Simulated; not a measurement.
# Ba2Fe4Pt6, PBE with spin-orbit coupling: a self-consistent calculation at fixed positions

Program: an electronic-structure code (development build), plane waves with its own PAW datasets. The cell is a known structure type with other elements put in, at an estimated volume. It was generated, and needn't be a real material.

## Input

Lengths are in Å, energies in eV and positions fractional. Keys for the starting density, mixing and convergence are left out.

```yaml
crystal:
  lattice:
    - [4.252592, 5.431757, 0.0]
    - [4.252592, -5.431757, 0.0]
    - [0.0, 0.0, -5.118507]
  atoms:
    - { symbol: Ba, position: [0.6859, 0.3141, 0.75] }
    - { symbol: Ba, position: [0.3141, 0.6859, 0.25] }
    - { symbol: Fe, position: [0.8464, 0.8464, 0.0] }
    - { symbol: Fe, position: [0.1536, 0.1536, 0.5] }
    - { symbol: Fe, position: [0.1536, 0.1536, 0.0] }
    - { symbol: Fe, position: [0.8464, 0.8464, 0.5] }
    - { symbol: Pt, position: [0.5842, 0.8306, 0.75] }
    - { symbol: Pt, position: [0.4158, 0.1694, 0.25] }
    - { symbol: Pt, position: [0.8306, 0.5842, 0.25] }
    - { symbol: Pt, position: [0.1694, 0.4158, 0.75] }
    - { symbol: Pt, position: [0.1147, 0.8853, 0.75] }
    - { symbol: Pt, position: [0.8853, 0.1147, 0.25] }
kpoints:
  mp_grid: { grid: [3, 3, 4], shift: [0.5, 0.5, 0.0] }
magnetization:
  noncollinear: true
  spin_orbit: true
scf:
  occupations: { method: fermi_dirac }
hamiltonian:
  pseudopotentials: { kind: paw_fr }
  xc: pbe
basis:
  ecutwfc: 420
```

## Result

- Free energy: -105168.1309 eV per cell, -8764.0109 eV per atom (its zero depends on the PAW datasets)
- Energy extrapolated to zero smearing: -105167.7731 eV per cell
- Valence electrons: 192
- k-points at the start of the run: 12
- Spin: spinor wavefunctions, with every site's spin moment under 0.01 μB

Electrons near each atom are the smooth valence density's integral over a sphere (radii in Å: Ba 1.40, Fe 1.40, Pt 1.40). The spheres may overlap, only waves up to 11 Å⁻¹ are summed, and the values aren't ionic charges.

| Atom | Electrons |
|---|---|
| Ba 1 | 7.43 |
| Ba 2 | 7.43 |
| Fe 3 | 17.06 |
| Fe 4 | 17.06 |
| Fe 5 | 17.06 |
| Fe 6 | 17.06 |
| Pt 7 | 17.15 |
| Pt 8 | 17.15 |
| Pt 9 | 17.15 |
| Pt 10 | 17.15 |
| Pt 11 | 17.49 |
| Pt 12 | 17.49 |

Long-wave Fourier components of the smooth valence density, as its integral over the cell times exp(-iG·r), in electrons:

| h k l | d, Å | Re | Im |
|---|---|---|---|
| 0 1 0 | 6.697 | 39.6 | 0.00 |
| 1 0 0 | 6.697 | 39.6 | 0.00 |
| 1 -1 0 | 5.432 | 52.8 | 0.00 |
| 1 1 0 | 4.253 | -27.7 | 0.00 |
| 0 1 1 | 4.067 | -17.9 | 0.00 |
| 0 1 -1 | 4.067 | 17.9 | 0.00 |
| 1 0 1 | 4.067 | 17.9 | 0.00 |
| 1 0 -1 | 4.067 | -17.9 | 0.00 |
| 1 -1 1 | 3.725 | -19.1 | 0.00 |
| 1 -1 -1 | 3.725 | 19.1 | 0.00 |
| 0 2 0 | 3.348 | -20.5 | 0.00 |
| 2 0 0 | 3.348 | -20.5 | 0.00 |
| 1 -2 0 | 3.332 | 30.4 | 0.00 |
| 2 -1 0 | 3.332 | 30.4 | 0.00 |

A later search on this cell and these settings reached a state 141 meV per atom lower, so the state above isn't the ground state.
